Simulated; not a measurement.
# O2H2Li2, HSE06: a self-consistent calculation at fixed positions

Program: an electronic-structure code (development build), plane waves with its own PAW datasets. The cell matches entry 9008958 of the Crystallography Open Database, at 0.978 times its volume per atom.

## Input

Lengths are in Å, energies in eV and positions fractional. Keys for the starting density, mixing and convergence are left out.

```yaml
crystal:
  lattice:
    - [3.519494, 0.0, 0.0]
    - [0.0, 3.519494, 0.0]
    - [0.0, 0.0, 4.301604]
  atoms:
    - { symbol: O, position: [0.0, 0.5, 0.1941] }
    - { symbol: O, position: [0.5, 0.0, 0.8059] }
    - { symbol: H, position: [0.0, 0.5, 0.4072] }
    - { symbol: H, position: [0.5, 0.0, 0.5928] }
    - { symbol: Li, position: [0.0, 0.0, 0.0] }
    - { symbol: Li, position: [0.5, 0.5, 0.0] }
kpoints:
  mp_grid: { grid: [3, 3, 3], shift: [0, 0, 0] }
magnetization:
  spin_polarized: false
scf:
  occupations: { method: fermi_dirac, width: 0.023 }
hamiltonian:
  pseudopotentials: { kind: paw }
  xc: hse06
basis:
  ecutwfc: 420
```

## Result

The hybrid ran on the mesh above. Its free energy and density were then corrected to a 5×5×4 mesh, by adding the change that a PBE run showed between the two meshes.

- Free energy: -1580.1667 eV per cell, -263.3611 eV per atom (its zero depends on the PAW datasets)
- Valence electrons: 20
- k-points at the start of the run: 6
- Spin: not polarised

Electrons near each atom are the smooth valence density's integral over a sphere (radii in Å: O 0.95, H 0.66, Li 1.40). The spheres may overlap, only waves up to 11 Å⁻¹ are summed, and the values aren't ionic charges.

| Atom | Electrons |
|---|---|
| O 1 | 5.96 |
| O 2 | 5.96 |
| H 3 | 1.21 |
| H 4 | 1.21 |
| Li 5 | 3.82 |
| Li 6 | 3.82 |

Long-wave Fourier components of the smooth valence density, as its integral over the cell times exp(-iG·r), in electrons:

| h k l | d, Å | Re | Im |
|---|---|---|---|
| 0 0 1 | 4.302 | 7.14 | 0.00 |
| 0 1 1 | 2.724 | 0.00 | 8.71 |
| 0 1 -1 | 2.724 | 0.00 | -8.71 |
| 1 0 1 | 2.724 | 0.00 | -8.71 |
| 1 0 -1 | 2.724 | 0.00 | 8.71 |
| 1 1 0 | 2.489 | -5.29 | 0.00 |
| 1 -1 0 | 2.489 | -5.29 | 0.00 |
| 1 1 1 | 2.154 | 1.45 | 0.00 |
| 1 1 -1 | 2.154 | 1.45 | 0.00 |
| 1 -1 1 | 2.154 | 1.45 | 0.00 |
| 1 -1 -1 | 2.154 | 1.45 | 0.00 |
| 0 0 2 | 2.151 | -1.79 | 0.00 |
| 0 1 2 | 1.835 | 0.00 | 2.93 |
| 0 1 -2 | 1.835 | 0.00 | -2.93 |

This state isn't known to be the ground state.
